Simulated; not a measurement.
# Ru2LiO6Ag3, r2SCAN with spin-orbit coupling: a self-consistent calculation at fixed positions

Program: an electronic-structure code (development build), plane waves with its own PAW datasets. The cell matches entry 7700109 of the Crystallography Open Database, at 1.019 times its volume per atom.

## Input

Lengths are in Å, energies in eV and positions fractional. Keys for the starting density, mixing and convergence are left out.

```yaml
crystal:
  lattice:
    - [2.629505, 4.546424, 0.0]
    - [2.629505, -4.546424, 0.0]
    - [1.779081, 0.0, -6.322516]
  atoms:
    - { symbol: Ru, position: [0.3337, 0.6663, 0.0] }
    - { symbol: Ru, position: [0.6663, 0.3337, 0.0] }
    - { symbol: Li, position: [0.0, 0.0, 0.0] }
    - { symbol: O, position: [0.39, 0.39, 0.848] }
    - { symbol: O, position: [0.61, 0.61, 0.152] }
    - { symbol: O, position: [0.7214, 0.0746, 0.836] }
    - { symbol: O, position: [0.9254, 0.2786, 0.164] }
    - { symbol: O, position: [0.2786, 0.9254, 0.164] }
    - { symbol: O, position: [0.0746, 0.7214, 0.836] }
    - { symbol: Ag, position: [0.8234, 0.1766, 0.5] }
    - { symbol: Ag, position: [0.1766, 0.8234, 0.5] }
    - { symbol: Ag, position: [0.5, 0.5, 0.5] }
kpoints:
  mp_grid: { grid: [4, 4, 3], shift: [0.0, 0.0, 0.5] }
magnetization:
  noncollinear: true
  spin_orbit: true
scf:
  occupations: { method: cold, width: 0.0716 }
hamiltonian:
  pseudopotentials: { kind: paw_fr }
  xc: r2scan
basis:
  ecutwfc: 500
```

## Result

- Free energy: -38168.2368 eV per cell, -3180.6864 eV per atom (its zero depends on the PAW datasets)
- Energy extrapolated to zero smearing: -38168.2373 eV per cell
- Valence electrons: 128
- k-points at the start of the run: 17
- Spin: spinor wavefunctions, with every site's spin moment under 0.01 μB

Electrons near each atom are the smooth valence density's integral over a sphere (radii in Å: Ru 1.40, Li 1.40, O 0.95, Ag 1.40). The spheres may overlap, only waves up to 11 Å⁻¹ are summed, and the values aren't ionic charges.

| Atom | Electrons |
|---|---|
| Ru 1 | 15.67 |
| Ru 2 | 15.67 |
| Li 3 | 3.55 |
| O 4 | 5.71 |
| O 5 | 5.71 |
| O 6 | 5.70 |
| O 7 | 5.70 |
| O 8 | 5.70 |
| O 9 | 5.70 |
| Ag 10 | 18.07 |
| Ag 11 | 18.07 |
| Ag 12 | 17.99 |

Long-wave Fourier components of the smooth valence density, as the integral over the cell of the density times exp(-iG·r), in electrons:

| h k l | d, Å | Re | Im |
|---|---|---|---|
| 0 0 1 | 6.322 | -2.69 | 0.00 |
| 1 -1 0 | 4.546 | -15.4 | 0.00 |
| 0 1 0 | 4.423 | -12.3 | 0.00 |
| 1 0 0 | 4.423 | -12.3 | 0.00 |
| 0 1 1 | 4.110 | -8.07 | 0.00 |
| 1 0 1 | 4.110 | -8.07 | 0.00 |
| 1 -1 1 | 3.691 | -6.31 | 0.00 |
| 1 -1 -1 | 3.691 | -6.31 | 0.00 |
| 0 1 -1 | 3.278 | -8.08 | 0.00 |
| 1 0 -1 | 3.278 | -8.08 | 0.00 |
| 0 0 2 | 3.161 | 49.3 | 0.00 |
| 0 1 2 | 2.919 | -8.35 | 0.00 |
| 1 0 2 | 2.919 | -8.35 | 0.00 |
| 1 1 1 | 2.606 | -31.8 | 0.00 |

A later search on this cell and these settings reached a state 81 meV per atom lower, so the state above isn't the ground state.
